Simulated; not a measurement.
# Bi8Li12La4, a composed functional: a self-consistent calculation at fixed positions

Program: an electronic-structure code (development build), plane waves with its own PAW datasets. The cell is a crystal's, with a point defect. It was generated, and needn't be a real material.

## Input

Lengths are in Å, energies in eV and positions fractional. Keys for the starting density, mixing and convergence are left out.

```yaml
crystal:
  lattice:
    - [9.334999, -0.074638, -0.056611]
    - [-4.732138, 8.282843, 0.094855]
    - [-0.045418, 0.061651, 7.49427]
  atoms:
    - { symbol: Bi, position: [0.178728, 0.352498, 0.637277] }
    - { symbol: Li, position: [0.157275, 0.874611, 0.645095] }
    - { symbol: Li, position: [0.69205, 0.368754, 0.686187] }
    - { symbol: Li, position: [0.653496, 0.810657, 0.630834] }
    - { symbol: Li, position: [0.367252, 0.159259, 0.326353] }
    - { symbol: Li, position: [0.300517, 0.678454, 0.334902] }
    - { symbol: Li, position: [0.849017, 0.166612, 0.3594] }
    - { symbol: Li, position: [0.839086, 0.658462, 0.334911] }
    - { symbol: Li, position: [0.016514, 0.012682, 0.507111] }
    - { symbol: Li, position: [0.046272, 0.527143, 0.48069] }
    - { symbol: Li, position: [0.530907, 0.987584, 0.494088] }
    - { symbol: Li, position: [0.459035, 0.484183, 0.534677] }
    - { symbol: La, position: [0.030005, 0.022193, 0.015556] }
    - { symbol: La, position: [0.975521, 0.486811, 0.038074] }
    - { symbol: La, position: [0.537297, 0.038861, 0.989072] }
    - { symbol: La, position: [0.531785, 0.482837, 0.966609] }
    - { symbol: Bi, position: [0.201442, 0.366042, 0.248445] }
    - { symbol: Li, position: [0.166791, 0.820235, 0.252107] }
    - { symbol: Bi, position: [0.691851, 0.354934, 0.270616] }
    - { symbol: Bi, position: [0.680191, 0.859133, 0.273233] }
    - { symbol: Bi, position: [0.336982, 0.143202, 0.723617] }
    - { symbol: Bi, position: [0.328201, 0.682225, 0.761755] }
    - { symbol: Bi, position: [0.811236, 0.133428, 0.695553] }
    - { symbol: Bi, position: [0.837985, 0.653053, 0.75032] }
kpoints:
  mp_grid: { grid: [3, 3, 3], shift: [0.5, 0.0, 0.0] }
magnetization:
  spin_polarized: false
scf:
  occupations: { method: fermi_dirac }
  lower_state_search: "off"
hamiltonian:
  pseudopotentials: { kind: paw }
  xc: { exchange: pbe, correlation: pbe }
basis:
  ecutwfc: 420
```

## Result

- Free energy: -126637.2799 eV per cell, -5276.5533 eV per atom (its zero depends on the PAW datasets)
- Energy extrapolated to zero smearing: -126637.1091 eV per cell
- Valence electrons: 200
- k-points at the start of the run: 14
- Spin: not polarised

Electrons near each atom are the smooth valence density's integral over a sphere (radii in Å: Bi 1.40, Li 1.40, La 1.40). The spheres may overlap, only waves up to 11 Å⁻¹ are summed, and the values aren't ionic charges.

| Atom | Electrons |
|---|---|
| Bi 1 | 13.02 |
| Li 2 | 2.95 |
| Li 3 | 2.91 |
| Li 4 | 2.82 |
| Li 5 | 2.68 |
| Li 6 | 2.71 |
| Li 7 | 2.94 |
| Li 8 | 2.72 |
| Li 9 | 2.59 |
| Li 10 | 2.67 |
| Li 11 | 2.67 |
| Li 12 | 2.80 |
| La 13 | 8.15 |
| La 14 | 8.27 |
| La 15 | 8.21 |
| La 16 | 8.23 |
| Bi 17 | 13.02 |
| Li 18 | 2.65 |
| Bi 19 | 13.12 |
| Bi 20 | 12.99 |
| Bi 21 | 13.08 |
| Bi 22 | 12.95 |
| Bi 23 | 13.05 |
| Bi 24 | 13.08 |

Long-wave Fourier components of the smooth valence density, as its integral over the cell times exp(-iG·r), in electrons:

| h k l | d, Å | Re | Im |
|---|---|---|---|
| 0 1 0 | 8.244 | -10.6 | -18.6 |
| 1 -1 0 | 8.178 | 4.43 | 13.7 |
| 1 0 0 | 8.068 | -1.07 | 3.06 |
| 0 0 1 | 7.493 | -2.88 | 17.2 |
| 0 1 1 | 5.590 | -5.09 | 9.81 |
| 1 -1 -1 | 5.576 | -8.10 | -12.6 |
| 0 1 -1 | 5.501 | 2.71 | 0.37 |
| 1 0 -1 | 5.497 | -17.1 | 2.85 |
| 1 0 1 | 5.484 | 11.3 | 4.91 |
| 1 -1 1 | 5.474 | 2.50 | -11.2 |
| 1 -2 0 | 4.769 | 0.90 | 6.94 |
| 1 1 0 | 4.704 | -17.0 | 6.59 |
| 2 -1 0 | 4.667 | 18.1 | -4.63 |
| 0 2 0 | 4.122 | 1.54 | -0.15 |

This state isn't known to be the ground state.
